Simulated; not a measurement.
# F4Ni2, a composed functional: a self-consistent calculation at fixed positions

Program: an electronic-structure code (development build), plane waves with its own PAW datasets. The cell is strained, with displaced atoms. It was generated, and needn't be a real material.

## Input

Lengths are in Å, energies in eV and positions fractional. Keys for the starting density, mixing and convergence are left out.

```yaml
crystal:
  lattice:
    - [4.437297, -0.00479, 0.033958]
    - [-0.00479, 4.493978, 0.015502]
    - [0.02252, 0.010281, 2.973114]
  atoms:
    - { symbol: F, position: [0.346821, 0.229739, 0.944108] }
    - { symbol: F, position: [0.198867, 0.807841, 0.519775] }
    - { symbol: F, position: [0.713819, 0.685281, 0.977048] }
    - { symbol: F, position: [0.79136, 0.140882, 0.485335] }
    - { symbol: Ni, position: [0.991418, 0.99021, 0.009008], spin: 2.0 }
    - { symbol: Ni, position: [0.500655, 0.524407, 0.52088], spin: -2.0 }
kpoints:
  mp_grid: { grid: [4, 4, 6], shift: [0, 0, 0] }
magnetization:
  spin_polarized: true
scf:
  occupations: { method: fermi_dirac }
hamiltonian:
  pseudopotentials: { kind: paw }
  xc: { exchange: pbe, correlation: pbe, exx: { coeff: 0.204 } }
basis:
  ecutwfc: 420
```

## Result

- Free energy: -14910.2812 eV per cell, -2485.0469 eV per atom (its zero depends on the PAW datasets)
- Energy extrapolated to zero smearing: -14910.2812 eV per cell
- Valence electrons: 64
- k-points at the start of the run: 52
- Spin: collinear
- Total spin moment of the cell: about 0.0 μB

Electrons near each atom are the smooth valence density's integral over a sphere (radii in Å: F 0.96, Ni 1.38). The spheres may overlap, only waves up to 11 Å⁻¹ are summed, and the values aren't ionic charges. The spin moments are the program's own, from other spheres that don't overlap.

| Atom | Electrons | Spin moment, μB |
|---|---|---|
| F 1 | 6.79 | -0.02 |
| F 2 | 6.85 | 0.03 |
| F 3 | 6.87 | -0.04 |
| F 4 | 6.85 | 0.06 |
| Ni 5 | 18.63 | 1.66 |
| Ni 6 | 17.98 | -1.67 |

Long-wave Fourier components of the smooth valence density, as its integral over the cell times exp(-iG·r), in electrons:

| h k l | d, Å | Re | Im |
|---|---|---|---|
| 0 1 0 | 4.494 | 4.77 | 3.79 |
| 1 0 0 | 4.437 | -1.42 | 1.96 |
| 1 -1 0 | 3.161 | 29.3 | -1.83 |
| 1 1 0 | 3.154 | 28.4 | 0.80 |
| 0 0 1 | 2.973 | -0.20 | 3.85 |
| 0 1 1 | 2.487 | 17.9 | -4.41 |
| 1 0 1 | 2.487 | 19.6 | -1.88 |
| 0 1 -1 | 2.471 | 18.0 | 0.44 |
| 1 0 -1 | 2.453 | 15.9 | 4.76 |
| 0 2 0 | 2.247 | 10.6 | -7.91 |
| 2 0 0 | 2.219 | 9.75 | 2.90 |
| 1 1 1 | 2.180 | -15.1 | -0.10 |
| 1 -1 1 | 2.172 | 15.0 | -3.67 |
| 1 -1 -1 | 2.159 | 11.8 | -8.39 |

This state isn't known to be the ground state.
